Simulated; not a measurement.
# NCuGa3, r2SCAN: a self-consistent calculation at fixed positions

Program: an electronic-structure code (development build), plane waves with its own PAW datasets. The cell is a crystal's, with a point defect. It was generated, and needn't be a real material.

## Input

Lengths are in Å, energies in eV and positions fractional. Keys for the starting density, mixing and convergence are left out.

```yaml
crystal:
  lattice:
    - [-0.007376, 3.881467, -0.010203]
    - [3.841667, -0.007376, 2.4e-05]
    - [1.917115, 1.950091, -4.851403]
  atoms:
    - { symbol: "N", position: [0.139791, 0.161264, 0.745603] }
    - { symbol: Cu, position: [0.441657, 0.482175, 0.990971] }
    - { symbol: Ga, position: [0.842203, 0.34555, 0.261131] }
    - { symbol: Ga, position: [0.39852, 0.899479, 0.242138] }
    - { symbol: Ga, position: [0.742148, 0.725986, 0.481696] }
kpoints:
  mp_grid: { grid: [5, 5, 4], shift: [0.0, 0.0, 0.5] }
magnetization:
  spin_polarized: false
scf:
  occupations: { method: fermi_dirac }
  lower_state_search: "off"
hamiltonian:
  pseudopotentials: { kind: paw }
  xc: r2scan
basis:
  ecutwfc: 500
```

## Result

- Free energy: -18379.2373 eV per cell, -3675.8475 eV per atom (its zero depends on the PAW datasets)
- Energy extrapolated to zero smearing: -18379.1986 eV per cell
- Valence electrons: 63
- k-points at the start of the run: 50
- Spin: not polarised

Electrons near each atom are the smooth valence density's integral over a sphere (radii in Å: N 1.02, Cu 1.40, Ga 1.40). The spheres may overlap, only waves up to 11 Å⁻¹ are summed, and the values aren't ionic charges.

| Atom | Electrons |
|---|---|
| N 1 | 4.25 |
| Cu 2 | 18.89 |
| Ga 3 | 12.65 |
| Ga 4 | 12.65 |
| Ga 5 | 12.74 |

Long-wave Fourier components of the smooth valence density, as its integral over the cell times exp(-iG·r), in electrons:

| h k l | d, Å | Re | Im |
|---|---|---|---|
| 0 0 1 | 4.846 | 5.60 | -18.0 |
| 1 0 1 | 3.610 | -8.14 | -12.0 |
| 1 0 0 | 3.597 | -15.2 | 3.75 |
| 0 1 1 | 3.571 | -11.1 | -11.6 |
| 0 1 0 | 3.571 | -12.6 | 2.44 |
| 1 -1 0 | 2.736 | 7.86 | 2.80 |
| 1 1 1 | 2.725 | 6.58 | 8.36 |
| 1 0 2 | 2.490 | -15.3 | 3.08 |
| 1 0 -1 | 2.477 | -17.8 | -16.7 |
| 0 1 2 | 2.473 | -18.0 | 7.37 |
| 0 1 -1 | 2.473 | -12.7 | -7.62 |
| 0 0 2 | 2.423 | 2.11 | 3.49 |
| 1 -1 1 | 2.386 | 3.97 | 21.9 |
| 1 1 2 | 2.379 | 3.90 | 21.6 |

This state isn't known to be the ground state.
